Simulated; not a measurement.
# Hf2NiO4, a composed functional: a self-consistent calculation at fixed positions

Program: an electronic-structure code (development build), plane waves with its own PAW datasets. The cell is a known structure type with other elements put in, at an estimated volume. It was generated, and needn't be a real material.

## Input

Lengths are in Å, energies in eV and positions fractional. Keys for the starting density, mixing and convergence are left out.

```yaml
crystal:
  lattice:
    - [0.0, 3.53289065, 0.0]
    - [3.53289065, 0.0, 0.0]
    - [1.76644532, 1.76644532, -5.79957707]
  atoms:
    - { symbol: Hf, position: [0.3618, 0.3618, 0.2764] }
    - { symbol: Hf, position: [0.6382, 0.6382, 0.7236] }
    - { symbol: Ni, position: [0.0, 0.0, 0.0] }
    - { symbol: O, position: [0.5, 0.0, 0.0] }
    - { symbol: O, position: [0.0, 0.5, 0.0] }
    - { symbol: O, position: [0.175, 0.175, 0.65] }
    - { symbol: O, position: [0.825, 0.825, 0.35] }
kpoints:
  mp_grid: { grid: [4, 4, 2], shift: [0, 0, 0] }
magnetization:
  spin_polarized: false
scf:
  occupations: { method: fermi_dirac }
hamiltonian:
  pseudopotentials: { kind: paw }
  xc: { preset: r2scan0, exx: 0.193 }
basis:
  ecutwfc: 500
```

## Result

The hybrid ran on the mesh above. Its free energy and density were then corrected to a 5×5×3 mesh, by adding the change that an r2SCAN run showed between the two meshes.

- Free energy: -39577.3790 eV per cell, -5653.9113 eV per atom (its zero depends on the PAW datasets)
- Valence electrons: 94
- k-points at the start of the run: 14
- Spin: not polarised

Electrons near each atom are the smooth valence density's integral over a sphere (radii in Å: Hf 1.40, Ni 1.38, O 0.95). The spheres may overlap, only waves up to 11 Å⁻¹ are summed, and the values aren't ionic charges.

| Atom | Electrons |
|---|---|
| Hf 1 | 23.79 |
| Hf 2 | 23.79 |
| Ni 3 | 20.13 |
| O 4 | 5.96 |
| O 5 | 5.96 |
| O 6 | 5.73 |
| O 7 | 5.73 |

Long-wave Fourier components of the smooth valence density, as its integral over the cell times exp(-iG·r), in electrons:

| h k l | d, Å | Re | Im |
|---|---|---|---|
| 0 0 1 | 5.800 | 13.5 | 0.00 |
| 0 1 0 | 3.380 | -5.26 | 0.00 |
| 0 1 1 | 3.380 | -5.26 | 0.00 |
| 1 0 0 | 3.380 | -5.26 | 0.00 |
| 1 0 1 | 3.380 | -5.26 | 0.00 |
| 0 0 2 | 2.900 | -12.6 | 0.00 |
| 0 1 -1 | 2.608 | 31.6 | 0.00 |
| 1 0 -1 | 2.608 | 31.6 | 0.00 |
| 0 1 2 | 2.608 | 31.6 | 0.00 |
| 1 0 2 | 2.608 | 31.6 | 0.00 |
| 1 -1 0 | 2.498 | 42.6 | 0.00 |
| 1 1 1 | 2.498 | 42.6 | 0.00 |
| 1 1 0 | 2.294 | -4.33 | 0.00 |
| 1 -1 1 | 2.294 | -4.32 | 0.00 |

This state isn't known to be the ground state.
